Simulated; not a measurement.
# O6Sr2CuTe, r2SCAN50: a self-consistent calculation at fixed positions

Program: an electronic-structure code (development build), plane waves with its own PAW datasets. The cell is strained, with displaced atoms. It was generated, and needn't be a real material.

## Input

Lengths are in Å, energies in eV and positions fractional. Keys for the starting density, mixing and convergence are left out.

```yaml
crystal:
  lattice:
    - [-0.041694, 5.375099, -0.029834]
    - [5.342801, -0.041694, 0.034128]
    - [2.623952, 2.689958, -4.175872]
  atoms:
    - { symbol: O, position: [0.19853, 0.285713, 0.039324] }
    - { symbol: O, position: [0.315, 0.837464, 0.993476] }
    - { symbol: O, position: [0.778842, 0.695555, 0.002555] }
    - { symbol: O, position: [0.671541, 0.214186, 0.995683] }
    - { symbol: O, position: [0.299149, 0.278352, 0.450896] }
    - { symbol: O, position: [0.743189, 0.735063, 0.546627] }
    - { symbol: Sr, position: [0.731707, 0.276881, 0.506368] }
    - { symbol: Sr, position: [0.230043, 0.747124, 0.520338] }
    - { symbol: Cu, position: [0.948849, 0.990861, 0.99268] }
    - { symbol: Te, position: [0.488257, 0.501379, 0.026452] }
kpoints:
  mp_grid: { grid: [2, 2, 3], shift: [0, 0, 0] }
magnetization:
  spin_polarized: false
scf:
  occupations: { method: gaussian, width: 0.017 }
hamiltonian:
  pseudopotentials: { kind: paw }
  xc: r2scan50
basis:
  ecutwfc: 500
```

## Result

The hybrid ran on the mesh above. Its free energy and density were then corrected to a 4×4×4 mesh, by adding the change that an r2SCAN run showed between the two meshes.

- Free energy: -24139.0792 eV per cell, -2413.9079 eV per atom (its zero depends on the PAW datasets)
- Valence electrons: 91
- k-points at the start of the run: 8
- Spin: not polarised

Electrons near each atom are the smooth valence density's integral over a sphere (radii in Å: O 0.95, Sr 1.40, Cu 1.40, Te 1.40). The spheres may overlap, only waves up to 11 Å⁻¹ are summed, and the values aren't ionic charges.

| Atom | Electrons |
|---|---|
| O 1 | 5.83 |
| O 2 | 5.75 |
| O 3 | 6.02 |
| O 4 | 5.90 |
| O 5 | 5.94 |
| O 6 | 5.78 |
| Sr 7 | 8.11 |
| Sr 8 | 8.05 |
| Cu 9 | 19.02 |
| Te 10 | 15.97 |

Long-wave Fourier components of the smooth valence density, as the integral over the cell of the density times exp(-iG·r), in electrons:

| h k l | d, Å | Re | Im |
|---|---|---|---|
| 1 0 1 | 4.543 | -0.40 | 6.63 |
| 0 1 0 | 4.527 | 2.96 | 0.35 |
| 1 0 0 | 4.498 | 0.04 | 4.62 |
| 0 1 1 | 4.475 | 3.45 | 3.41 |
| 0 0 1 | 4.178 | 25.7 | -1.17 |
| 1 -1 0 | 3.818 | 23.5 | -0.21 |
| 1 1 1 | 3.760 | 20.1 | 3.59 |
| 1 -1 1 | 2.842 | 21.5 | 2.23 |
| 1 1 0 | 2.796 | 18.9 | 5.79 |
| 1 -1 -1 | 2.795 | 20.2 | 7.84 |
| 1 1 2 | 2.793 | 18.4 | 5.30 |
| 2 0 1 | 2.687 | 22.0 | 7.03 |
| 0 2 1 | 2.671 | 25.5 | 0.03 |
| 1 0 2 | 2.484 | 4.16 | 6.57 |

This state isn't known to be the ground state.
